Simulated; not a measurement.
# Se8Sn2Rh6, r2SCAN: a self-consistent calculation at fixed positions

Program: an electronic-structure code (development build), plane waves with its own PAW datasets. The cell is a known structure type with other elements put in, then strained and with its atoms displaced. It was generated, and needn't be a real material.

## Input

Lengths are in Å, energies in eV and positions fractional. Keys for the starting density, mixing and convergence are left out.

```yaml
crystal:
  lattice:
    - [7.939331, 0.038254, 0.01867]
    - [0.033132, 6.920248, -0.052482]
    - [0.015492, -0.050282, 6.6323]
  atoms:
    - { symbol: Se, position: [0.508016, 0.678439, 0.62927] }
    - { symbol: Se, position: [0.97839, 0.340526, 0.150889] }
    - { symbol: Sn, position: [0.487836, 0.675847, 0.012164] }
    - { symbol: Sn, position: [0.002358, 0.322901, 0.48294] }
    - { symbol: Se, position: [0.492922, 0.359112, 0.108322] }
    - { symbol: Se, position: [0.994192, 0.64524, 0.61466] }
    - { symbol: Rh, position: [0.266805, 0.185285, 0.957406] }
    - { symbol: Rh, position: [0.253689, 0.835146, 0.485061] }
    - { symbol: Rh, position: [0.780303, 0.156672, 0.029892] }
    - { symbol: Rh, position: [0.774624, 0.824566, 0.48761] }
    - { symbol: Se, position: [0.260686, 0.157067, 0.639874] }
    - { symbol: Se, position: [0.258255, 0.854529, 0.122491] }
    - { symbol: Se, position: [0.774913, 0.178532, 0.638438] }
    - { symbol: Se, position: [0.730878, 0.85182, 0.114801] }
    - { symbol: Rh, position: [0.506476, 0.355233, 0.516406] }
    - { symbol: Rh, position: [0.99175, 0.643059, 0.006663] }
kpoints:
  mp_grid: { grid: [3, 3, 3], shift: [0.5, 0.0, 0.0] }
magnetization:
  spin_polarized: false
scf:
  occupations: { method: fermi_dirac, width: 0.0206 }
  lower_state_search: "off"
hamiltonian:
  pseudopotentials: { kind: paw }
  xc: r2scan
basis:
  ecutwfc: 500
```

## Result

- Free energy: -94388.9293 eV per cell, -5899.3081 eV per atom (its zero depends on the PAW datasets)
- Energy extrapolated to zero smearing: -94388.9184 eV per cell
- Valence electrons: 258
- k-points at the start of the run: 14
- Spin: not polarised

Electrons near each atom are the smooth valence density's integral over a sphere (radii in Å: Se 1.40, Sn 1.40, Rh 1.40). The spheres may overlap, only waves up to 11 Å⁻¹ are summed, and the values aren't ionic charges.

| Atom | Electrons |
|---|---|
| Se 1 | 15.23 |
| Se 2 | 15.74 |
| Sn 3 | 12.73 |
| Sn 4 | 12.79 |
| Se 5 | 15.28 |
| Se 6 | 15.33 |
| Rh 7 | 16.49 |
| Rh 8 | 16.23 |
| Rh 9 | 16.52 |
| Rh 10 | 16.23 |
| Se 11 | 15.55 |
| Se 12 | 15.31 |
| Se 13 | 15.22 |
| Se 14 | 15.43 |
| Rh 15 | 16.14 |
| Rh 16 | 16.14 |

Long-wave Fourier components of the smooth valence density, as its integral over the cell times exp(-iG·r), in electrons:

| h k l | d, Å | Re | Im |
|---|---|---|---|
| 1 0 0 | 7.939 | 2.06 | 2.39 |
| 0 1 0 | 6.919 | -0.91 | -1.11 |
| 0 0 1 | 6.632 | 0.98 | -0.93 |
| 1 1 0 | 5.241 | -0.76 | -4.28 |
| 1 -1 0 | 5.191 | -0.04 | -0.27 |
| 1 0 1 | 5.102 | 5.53 | -4.42 |
| 1 0 -1 | 5.078 | -6.38 | 4.07 |
| 0 1 -1 | 4.825 | -3.43 | -7.35 |
| 0 1 1 | 4.752 | 7.62 | -7.39 |
| 1 1 -1 | 4.129 | -3.90 | 8.38 |
| 1 -1 1 | 4.117 | 3.81 | 13.5 |
| 1 1 1 | 4.096 | -5.45 | -2.29 |
| 1 -1 -1 | 4.059 | -10.6 | -2.69 |
| 2 0 0 | 3.970 | -3.96 | 21.6 |

This state isn't known to be the ground state.
